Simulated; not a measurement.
# K2Br4Au2Li4Sb2, a composed functional: a self-consistent calculation at fixed positions

Program: an electronic-structure code (development build), plane waves with its own PAW datasets. The cell is a stack of two films. It was generated, and needn't be a real material.

## Input

Lengths are in Å, energies in eV and positions fractional. Keys for the starting density, mixing and convergence are left out.

```yaml
crystal:
  lattice:
    - [4.851374, 0.008397, -0.000582]
    - [2.418415, -4.205159, -0.002939]
    - [-0.001987, 0.010449, 16.608669]
  atoms:
    - { symbol: K, position: [0.458869, 0.198301, 0.150122] }
    - { symbol: K, position: [0.789559, 0.546944, 0.456081] }
    - { symbol: Br, position: [0.796679, 0.54588, 0.22679] }
    - { symbol: Br, position: [0.120801, 0.868517, 0.530533] }
    - { symbol: Br, position: [0.140627, 0.875222, 0.072067] }
    - { symbol: Br, position: [0.455839, 0.19634, 0.381039] }
    - { symbol: Au, position: [0.949782, 0.783519, 0.739213] }
    - { symbol: Au, position: [0.297207, 0.095156, 0.91435] }
    - { symbol: Li, position: [0.623065, 0.447613, 0.691653] }
    - { symbol: Li, position: [0.961487, 0.780488, 0.875693] }
    - { symbol: Sb, position: [0.308022, 0.102319, 0.779467] }
    - { symbol: Sb, position: [0.61195, 0.444446, 0.961494] }
    - { symbol: Li, position: [0.270611, 0.129095, 0.646484] }
    - { symbol: Li, position: [0.617238, 0.448031, 0.824946] }
kpoints:
  mp_grid: { grid: [4, 4, 1], shift: [0.0, 0.0, 0.0] }
magnetization:
  spin_polarized: false
scf:
  occupations: { method: fermi_dirac, width: 0.0172 }
  lower_state_search: "off"
hamiltonian:
  pseudopotentials: { kind: paw }
  xc: { exchange: rpbe, correlation: vwn5 }
basis:
  ecutwfc: 420
```

## Result

- Free energy: -54899.9382 eV per cell, -3921.4242 eV per atom (its zero depends on the PAW datasets)
- Energy extrapolated to zero smearing: -54899.9320 eV per cell
- Valence electrons: 126
- k-points at the start of the run: 10
- Spin: not polarised

Electrons near each atom are the smooth valence density's integral over a sphere (radii in Å: K 1.40, Br 1.40, Au 1.40, Li 1.40, Sb 1.40). The spheres may overlap, only waves up to 11 Å⁻¹ are summed, and the values aren't ionic charges.

| Atom | Electrons |
|---|---|
| K 1 | 7.91 |
| K 2 | 7.91 |
| Br 3 | 6.08 |
| Br 4 | 6.11 |
| Br 5 | 6.10 |
| Br 6 | 6.10 |
| Au 7 | 17.94 |
| Au 8 | 18.16 |
| Li 9 | 2.55 |
| Li 10 | 2.97 |
| Sb 11 | 13.62 |
| Sb 12 | 13.17 |
| Li 13 | 2.90 |
| Li 14 | 3.06 |

Long-wave Fourier components of the smooth valence density, as its integral over the cell times exp(-iG·r), in electrons:

| h k l | d, Å | Re | Im |
|---|---|---|---|
| 0 0 1 | 16.609 | 24.4 | 33.1 |
| 0 0 2 | 8.304 | -5.70 | 19.0 |
| 0 0 3 | 5.536 | -8.68 | -10.2 |
| 1 0 0 | 4.210 | -5.60 | -10.3 |
| 0 1 0 | 4.209 | 10.8 | -5.86 |
| 1 1 0 | 4.197 | -12.9 | -5.59 |
| 0 0 4 | 4.152 | 15.3 | 24.2 |
| 0 1 -1 | 4.082 | 12.7 | -28.5 |
| 1 0 1 | 4.081 | -1.83 | -0.93 |
| 1 0 -1 | 4.080 | -26.9 | -20.4 |
| 0 1 1 | 4.079 | -1.02 | 2.69 |
| 1 1 -1 | 4.070 | 2.68 | -1.86 |
| 1 1 1 | 4.068 | 1.39 | -11.9 |
| 0 1 -2 | 3.756 | -19.7 | -7.96 |

This state isn't known to be the ground state.
